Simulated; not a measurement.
# H6Rb2Al2, r2SCAN: a self-consistent calculation at fixed positions

Program: an electronic-structure code (development build), plane waves with its own PAW datasets. The cell is a known structure type with other elements put in, then strained and with its atoms displaced. It was generated, and needn't be a real material.

## Input

Lengths are in Å, energies in eV and positions fractional. Keys for the starting density, mixing and convergence are left out.

```yaml
crystal:
  lattice:
    - [5.2631, -0.059434, -0.037474]
    - [-0.069218, 6.146456, 0.100591]
    - [-2.554149, 0.154683, 7.817038]
  atoms:
    - { symbol: H, position: [0.90808, 0.242254, 0.64493] }
    - { symbol: H, position: [0.101048, 0.756872, 0.363209] }
    - { symbol: Rb, position: [0.176376, 0.748626, 0.75543] }
    - { symbol: Rb, position: [0.816149, 0.247776, 0.225147] }
    - { symbol: H, position: [0.703382, 0.452394, 0.817276] }
    - { symbol: H, position: [0.313488, 0.953837, 0.172244] }
    - { symbol: H, position: [0.294639, 0.552256, 0.173325] }
    - { symbol: H, position: [0.693097, 0.043926, 0.820498] }
    - { symbol: Al, position: [0.759988, 0.258377, 0.75665] }
    - { symbol: Al, position: [0.247854, 0.742973, 0.243865] }
kpoints:
  mp_grid: { grid: [4, 3, 3], shift: [0.0, 0.5, 0.0] }
magnetization:
  spin_polarized: false
scf:
  occupations: { method: gaussian, width: 0.1192 }
  lower_state_search: "off"
hamiltonian:
  pseudopotentials: { kind: paw }
  xc: r2scan
basis:
  ecutwfc: 500
```

## Result

- Free energy: -7730.2319 eV per cell, -773.0232 eV per atom (its zero depends on the PAW datasets)
- Energy extrapolated to zero smearing: -7730.2197 eV per cell
- Valence electrons: 30
- k-points at the start of the run: 19
- Spin: not polarised

Electrons near each atom are the smooth valence density's integral over a sphere (radii in Å: H 0.66, Rb 1.40, Al 1.40). The spheres may overlap, only waves up to 11 Å⁻¹ are summed, and the values aren't ionic charges.

| Atom | Electrons |
|---|---|
| H 1 | 0.77 |
| H 2 | 0.75 |
| Rb 3 | 7.43 |
| Rb 4 | 7.43 |
| H 5 | 0.78 |
| H 6 | 0.73 |
| H 7 | 0.77 |
| H 8 | 0.74 |
| Al 9 | 2.89 |
| Al 10 | 2.82 |

Long-wave Fourier components of the smooth valence density, as its integral over the cell times exp(-iG·r), in electrons:

| h k l | d, Å | Re | Im |
|---|---|---|---|
| 0 0 1 | 7.796 | 2.09 | 0.17 |
| 0 1 0 | 6.143 | -0.04 | 0.04 |
| 1 0 0 | 4.991 | 5.86 | 0.10 |
| 1 0 -1 | 4.981 | -5.12 | 0.23 |
| 0 1 1 | 4.903 | -6.91 | -0.93 |
| 0 1 -1 | 4.751 | 6.89 | -0.60 |
| 1 -1 -1 | 3.931 | -4.75 | 0.25 |
| 0 0 2 | 3.898 | -15.2 | -1.40 |
| 1 -1 0 | 3.895 | -14.0 | -0.01 |
| 1 1 0 | 3.853 | 13.7 | 0.23 |
| 1 1 -1 | 3.810 | 4.09 | -0.16 |
| 1 0 1 | 3.704 | 3.00 | 0.91 |
| 1 0 -2 | 3.692 | -3.87 | 0.38 |
| 0 1 2 | 3.340 | -2.49 | -0.13 |

This state isn't known to be the ground state.
